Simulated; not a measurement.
# Al8Ca4, r2SCAN: a self-consistent calculation at fixed positions

Program: an electronic-structure code (development build), plane waves with its own PAW datasets. The cell is a crystal's, with a point defect. It was generated, and needn't be a real material.

## Input

Lengths are in Å, energies in eV and positions fractional. Keys for the starting density, mixing and convergence are left out.

```yaml
crystal:
  lattice:
    - [-4.054235, 8.133215, 4.059832]
    - [4.069949, -0.000448, 4.076443]
    - [4.068514, 4.073254, 0.000986]
  atoms:
    - { symbol: Al, position: [0.046065, 0.181056, 0.151707] }
    - { symbol: Ca, position: [0.580045, 0.735553, 0.082544] }
    - { symbol: Ca, position: [0.461249, 0.347467, 0.833004] }
    - { symbol: Ca, position: [0.943861, 0.846835, 0.878193] }
    - { symbol: Al, position: [0.255758, 0.718124, 0.535382] }
    - { symbol: Al, position: [0.762985, 0.241914, 0.481431] }
    - { symbol: Al, position: [0.032322, 0.499758, 0.433097] }
    - { symbol: Al, position: [0.48341, 0.017849, 0.509289] }
    - { symbol: Al, position: [0.254529, 0.687011, 0.060249] }
    - { symbol: Al, position: [0.757357, 0.236713, 0.013205] }
    - { symbol: Ca, position: [0.242943, 0.236849, 0.501133] }
    - { symbol: Al, position: [0.745569, 0.77088, 0.468406] }
kpoints:
  mp_grid: { grid: [2, 4, 4], shift: [0.0, 0.0, 0.0] }
magnetization:
  spin_polarized: false
scf:
  occupations: { method: fermi_dirac, width: 0.0104 }
  lower_state_search: "off"
hamiltonian:
  pseudopotentials: { kind: paw }
  xc: r2scan
basis:
  ecutwfc: 500
```

## Result

- Free energy: -11609.3519 eV per cell, -967.4460 eV per atom (its zero depends on the PAW datasets)
- Energy extrapolated to zero smearing: -11609.3501 eV per cell
- Valence electrons: 64
- k-points at the start of the run: 20
- Spin: not polarised

Electrons near each atom are the smooth valence density's integral over a sphere (radii in Å: Al 1.40, Ca 1.40). The spheres may overlap, only waves up to 11 Å⁻¹ are summed, and the values aren't ionic charges.

| Atom | Electrons |
|---|---|
| Al 1 | 1.72 |
| Ca 2 | 8.47 |
| Ca 3 | 8.45 |
| Ca 4 | 8.46 |
| Al 5 | 2.00 |
| Al 6 | 1.97 |
| Al 7 | 2.09 |
| Al 8 | 2.00 |
| Al 9 | 2.17 |
| Al 10 | 1.96 |
| Ca 11 | 8.83 |
| Al 12 | 1.98 |

Long-wave Fourier components of the smooth valence density, as the integral over the cell of the density times exp(-iG·r), in electrons:

| h k l | d, Å | Re | Im |
|---|---|---|---|
| 1 0 0 | 9.379 | -5.48 | -2.80 |
| 0 1 0 | 4.915 | 0.04 | -0.19 |
| 1 0 1 | 4.912 | -2.06 | 10.4 |
| 0 1 1 | 4.909 | 3.46 | 13.3 |
| 1 -1 0 | 4.702 | 17.0 | -0.34 |
| 1 1 1 | 4.702 | -3.21 | 8.02 |
| 0 0 1 | 4.700 | 4.31 | 5.32 |
| 2 0 0 | 4.690 | 5.15 | 0.71 |
| 1 1 0 | 4.072 | -4.04 | 5.89 |
| 2 0 1 | 4.070 | 7.07 | 6.71 |
| 1 -1 -1 | 4.065 | -5.82 | -5.81 |
| 2 1 1 | 3.735 | 6.91 | -4.81 |
| 2 -1 0 | 3.732 | -4.22 | -6.02 |
| 1 0 -1 | 3.732 | -4.62 | 9.16 |

This state isn't known to be the ground state.
